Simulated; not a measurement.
# PdS2Cr, B3LYP: a self-consistent calculation at fixed positions

Program: an electronic-structure code (development build), plane waves with its own PAW datasets. The cell is a known structure type with other elements put in, then strained and with its atoms displaced. It was generated, and needn't be a real material.

## Input

Lengths are in Å, energies in eV and positions fractional. Keys for the starting density, mixing and convergence are left out.

```yaml
crystal:
  lattice:
    - [1.645607, 2.849823, -0.005559]
    - [-1.691679, 2.876422, -0.038876]
    - [0.080712, -1.959071, 6.442494]
  atoms:
    - { symbol: Pd, position: [0.080607, 0.926966, 0.01209], spin: 1.0 }
    - { symbol: S, position: [0.150942, 0.136431, 0.421534] }
    - { symbol: S, position: [0.269763, 0.24543, 0.762957] }
    - { symbol: Cr, position: [0.828658, 0.875628, 0.569617], spin: -3.0 }
kpoints:
  mp_grid: { grid: [6, 6, 3], shift: [0, 0, 0] }
magnetization:
  spin_polarized: true
scf:
  occupations: { method: fermi_dirac, width: 0.016 }
hamiltonian:
  pseudopotentials: { kind: paw }
  xc: b3lyp
basis:
  ecutwfc: 420
```

## Result

- Free energy: -12180.9329 eV per cell, -3045.2332 eV per atom (its zero depends on the PAW datasets)
- Energy extrapolated to zero smearing: -12180.9329 eV per cell
- Valence electrons: 44
- k-points at the start of the run: 56
- Spin: collinear
- Total spin moment of the cell: about -2.9 μB

Electrons near each atom are the smooth valence density's integral over a sphere (radii in Å: Pd 1.40, S 1.32, Cr 1.40). The spheres may overlap, only waves up to 11 Å⁻¹ are summed, and the values aren't ionic charges. The spin moments are the program's own, from other spheres that don't overlap.

| Atom | Electrons | Spin moment, μB |
|---|---|---|
| Pd 1 | 17.30 | -0.14 |
| S 2 | 6.00 | 0.01 |
| S 3 | 5.91 | 0.02 |
| Cr 4 | 14.55 | -2.26 |

Long-wave Fourier components of the smooth valence density, as its integral over the cell times exp(-iG·r), in electrons:

| h k l | d, Å | Re | Im |
|---|---|---|---|
| 0 0 1 | 6.426 | 0.80 | 6.68 |
| 0 0 2 | 3.213 | 17.3 | -6.52 |
| 0 1 0 | 2.860 | 18.3 | 7.22 |
| 1 1 -1 | 2.838 | 18.9 | -2.36 |
| 1 0 0 | 2.836 | 15.2 | -1.67 |
| 0 1 -1 | 2.799 | 3.54 | -0.80 |
| 1 0 -1 | 2.737 | 6.84 | -11.1 |
| 1 1 0 | 2.733 | 5.55 | 6.04 |
| 1 1 -2 | 2.478 | 2.30 | 3.72 |
| 1 0 1 | 2.472 | 1.73 | -9.80 |
| 0 1 1 | 2.459 | 1.43 | 1.54 |
| 0 1 -2 | 2.348 | 6.29 | 13.1 |
| 1 0 -2 | 2.288 | 5.04 | 4.00 |
| 1 1 1 | 2.282 | 7.21 | -8.62 |

This state isn't known to be the ground state. A hybrid can settle in a wrong state on a partly filled d or f shell, so these values are doubtful.
